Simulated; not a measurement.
# Se2CrAu, a composed functional: a self-consistent calculation at fixed positions

Program: an electronic-structure code (development build), plane waves with its own PAW datasets. The cell is a known structure type with other elements put in, at an estimated volume. It was generated, and needn't be a real material.

## Input

Lengths are in Å, energies in eV and positions fractional. Keys for the starting density, mixing and convergence are left out.

```yaml
crystal:
  lattice:
    - [3.718028, 0.0, 0.0]
    - [-1.859014, 3.219907, 0.0]
    - [-1.859014, 1.073302, 7.125127]
  atoms:
    - { symbol: Se, position: [0.14, 0.86, 0.42], spin: 0.0 }
    - { symbol: Cr, position: [0.73, 0.27, 0.19], spin: 3.0 }
    - { symbol: Au, position: [0.27, 0.73, 0.81], spin: 0.0 }
    - { symbol: Se, position: [0.0, 0.0, 0.0], spin: 0.0 }
kpoints:
  mp_grid: { grid: [6, 6, 3], shift: [0, 0, 0] }
magnetization:
  spin_polarized: true
scf:
  occupations: { method: fermi_dirac, width: 0.0167 }
hamiltonian:
  pseudopotentials: { kind: paw }
  xc:
    exchange: pbe
    correlation: pbe
    exx: { coeff: 0.406, omega: 0.332 }
basis:
  ecutwfc: 420
```

## Result

- Free energy: -27473.6590 eV per cell, -6868.4148 eV per atom (its zero depends on the PAW datasets)
- Energy extrapolated to zero smearing: -27473.6586 eV per cell
- Valence electrons: 65
- k-points at the start of the run: 34
- Spin: collinear
- Total spin moment of the cell: about 3.0 μB

Electrons near each atom are the smooth valence density's integral over a sphere (radii in Å: Se 1.40, Cr 1.40, Au 1.40). The spheres may overlap, only waves up to 11 Å⁻¹ are summed, and the values aren't ionic charges. The spin moments are the program's own, from other spheres that don't overlap.

| Atom | Electrons | Spin moment, μB |
|---|---|---|
| Se 1 | 14.91 | -0.42 |
| Cr 2 | 13.10 | 3.46 |
| Au 3 | 17.88 | -0.06 |
| Se 4 | 15.38 | -0.20 |

Long-wave Fourier components of the smooth valence density, as its integral over the cell times exp(-iG·r), in electrons:

| h k l | d, Å | Re | Im |
|---|---|---|---|
| 0 0 1 | 7.125 | 12.8 | -2.95 |
| 0 0 2 | 3.563 | 1.16 | 12.3 |
| 1 0 0 | 3.184 | 15.7 | -11.3 |
| 1 -1 -1 | 3.184 | 15.7 | 11.3 |
| 0 1 0 | 3.184 | 15.7 | 11.3 |
| 1 0 -1 | 3.083 | -11.9 | 10.2 |
| 1 -1 0 | 3.083 | -11.9 | -10.2 |
| 0 1 1 | 3.083 | -11.9 | -10.2 |
| 0 1 -1 | 2.758 | 18.0 | -2.73 |
| 1 0 1 | 2.758 | 18.0 | 2.71 |
| 1 -1 -2 | 2.758 | 18.0 | -2.72 |
| 0 1 2 | 2.572 | -4.21 | 7.81 |
| 1 0 -2 | 2.572 | -4.21 | -7.82 |
| 1 -1 1 | 2.572 | -4.21 | 7.82 |

This state isn't known to be the ground state.
